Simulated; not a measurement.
# S2Ni2Y, a composed functional: a self-consistent calculation at fixed positions

Program: an electronic-structure code (development build), plane waves with its own PAW datasets. The cell is a known structure type with other elements put in, at an estimated volume. It was generated, and needn't be a real material.

## Input

Lengths are in Å, energies in eV and positions fractional. Keys for the starting density, mixing and convergence are left out.

```yaml
crystal:
  lattice:
    - [0.0, 4.08799, 0.0]
    - [4.08799, 0.0, 0.0]
    - [2.043995, 2.043995, -4.930577]
  atoms:
    - { symbol: S, position: [0.37, 0.37, 0.26] }
    - { symbol: S, position: [0.63, 0.63, 0.74] }
    - { symbol: Ni, position: [0.75, 0.25, 0.5] }
    - { symbol: Ni, position: [0.25, 0.75, 0.5] }
    - { symbol: "Y", position: [0.0, 0.0, 0.0] }
kpoints:
  mp_grid: { grid: [3, 3, 3], shift: [0, 0, 0] }
magnetization:
  spin_polarized: false
scf:
  occupations: { method: fermi_dirac }
hamiltonian:
  pseudopotentials: { kind: paw }
  xc:
    exchange: pbe
    correlation: pbe
    exx: [{ coeff: 0.199, omega: 1.179 }, { coeff: 0.139 }]
basis:
  ecutwfc: 420
```

## Result

The hybrid ran on the mesh above. Its free energy and density were then corrected to a 5×5×4 mesh, by adding the change that a PBE run showed between the two meshes.

- Free energy: -17335.4326 eV per cell, -3467.0865 eV per atom (its zero depends on the PAW datasets)
- Valence electrons: 59
- k-points at the start of the run: 6
- Spin: not polarised

Electrons near each atom are the smooth valence density's integral over a sphere (radii in Å: S 1.32, Ni 1.38, Y 1.40). The spheres may overlap, only waves up to 11 Å⁻¹ are summed, and the values aren't ionic charges.

| Atom | Electrons |
|---|---|
| S 1 | 5.47 |
| S 2 | 5.47 |
| Ni 3 | 17.80 |
| Ni 4 | 17.80 |
| Y 5 | 8.72 |

Long-wave Fourier components of the smooth valence density, as its integral over the cell times exp(-iG·r), in electrons:

| h k l | d, Å | Re | Im |
|---|---|---|---|
| 0 0 1 | 4.931 | -24.9 | 0.00 |
| 0 1 0 | 3.776 | 1.63 | 0.00 |
| 0 1 1 | 3.776 | 1.63 | 0.00 |
| 1 0 0 | 3.776 | 1.63 | 0.00 |
| 1 0 1 | 3.776 | 1.63 | 0.00 |
| 1 1 1 | 2.891 | -17.1 | 0.00 |
| 1 -1 0 | 2.891 | -17.1 | 0.00 |
| 0 1 2 | 2.562 | 7.04 | 0.00 |
| 0 1 -1 | 2.562 | 7.04 | 0.00 |
| 1 0 2 | 2.562 | 7.04 | 0.00 |
| 1 0 -1 | 2.562 | 7.04 | 0.00 |
| 1 1 0 | 2.494 | 28.6 | 0.00 |
| 1 1 2 | 2.494 | 28.6 | 0.00 |
| 1 -1 1 | 2.494 | 28.6 | 0.00 |

This state isn't known to be the ground state.
